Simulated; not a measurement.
# GaF, a composed functional: a self-consistent calculation at fixed positions

Program: an electronic-structure code (development build), plane waves with its own PAW datasets. The cell is a known structure type with other elements put in, at an estimated volume. It was generated, and needn't be a real material.

## Input

Lengths are in Å, energies in eV and positions fractional. Keys for the starting density, mixing and convergence are left out.

```yaml
crystal:
  lattice:
    - [0.0, 3.363866, 0.0]
    - [3.363866, 0.0, 0.0]
    - [1.681933, 1.681933, -2.727399]
  atoms:
    - { symbol: Ga, position: [0.0, 0.0, 0.0] }
    - { symbol: F, position: [0.5, 0.5, 0.0] }
kpoints:
  mp_grid: { grid: [4, 4, 4], shift: [0, 0, 0] }
magnetization:
  spin_polarized: false
scf:
  occupations: { method: fermi_dirac }
hamiltonian:
  pseudopotentials: { kind: paw }
  xc:
    exchange: pbe
    correlation: pbe
    exx: { coeff: 0.338, omega: 0.182 }
basis:
  ecutwfc: 420
```

## Result

The hybrid ran on the mesh above. Its free energy and density were then corrected to a 6×6×7 mesh, by adding the change that a PBE run showed between the two meshes.

- Free energy: -4591.2273 eV per cell, -2295.6136 eV per atom (its zero depends on the PAW datasets)
- Valence electrons: 20
- k-points at the start of the run: 13
- Spin: not polarised

Electrons near each atom are the smooth valence density's integral over a sphere (radii in Å: Ga 1.40, F 0.96). The spheres may overlap, only waves up to 11 Å⁻¹ are summed, and the values aren't ionic charges.

| Atom | Electrons |
|---|---|
| Ga 1 | 11.63 |
| F 2 | 6.73 |

Long-wave Fourier components of the smooth valence density, as its integral over the cell times exp(-iG·r), in electrons:

| h k l | d, Å | Re | Im |
|---|---|---|---|
| 0 1 0 | 2.863 | 3.46 | 0.00 |
| 0 1 1 | 2.863 | 3.46 | 0.00 |
| 1 0 0 | 2.863 | 3.46 | 0.00 |
| 1 0 1 | 2.863 | 3.46 | 0.00 |
| 0 0 1 | 2.727 | 13.9 | 0.00 |
| 1 1 1 | 2.379 | 12.7 | 0.00 |
| 1 -1 0 | 2.379 | 12.7 | 0.00 |
| 1 1 0 | 1.793 | 9.90 | 0.00 |
| 1 1 2 | 1.793 | 9.90 | 0.00 |
| 1 -1 1 | 1.793 | 9.90 | 0.00 |
| 1 -1 -1 | 1.793 | 9.90 | 0.00 |
| 0 2 1 | 1.682 | 9.25 | 0.00 |
| 2 0 1 | 1.682 | 9.25 | 0.00 |
| 0 1 2 | 1.599 | 2.85 | 0.00 |

This state isn't known to be the ground state.
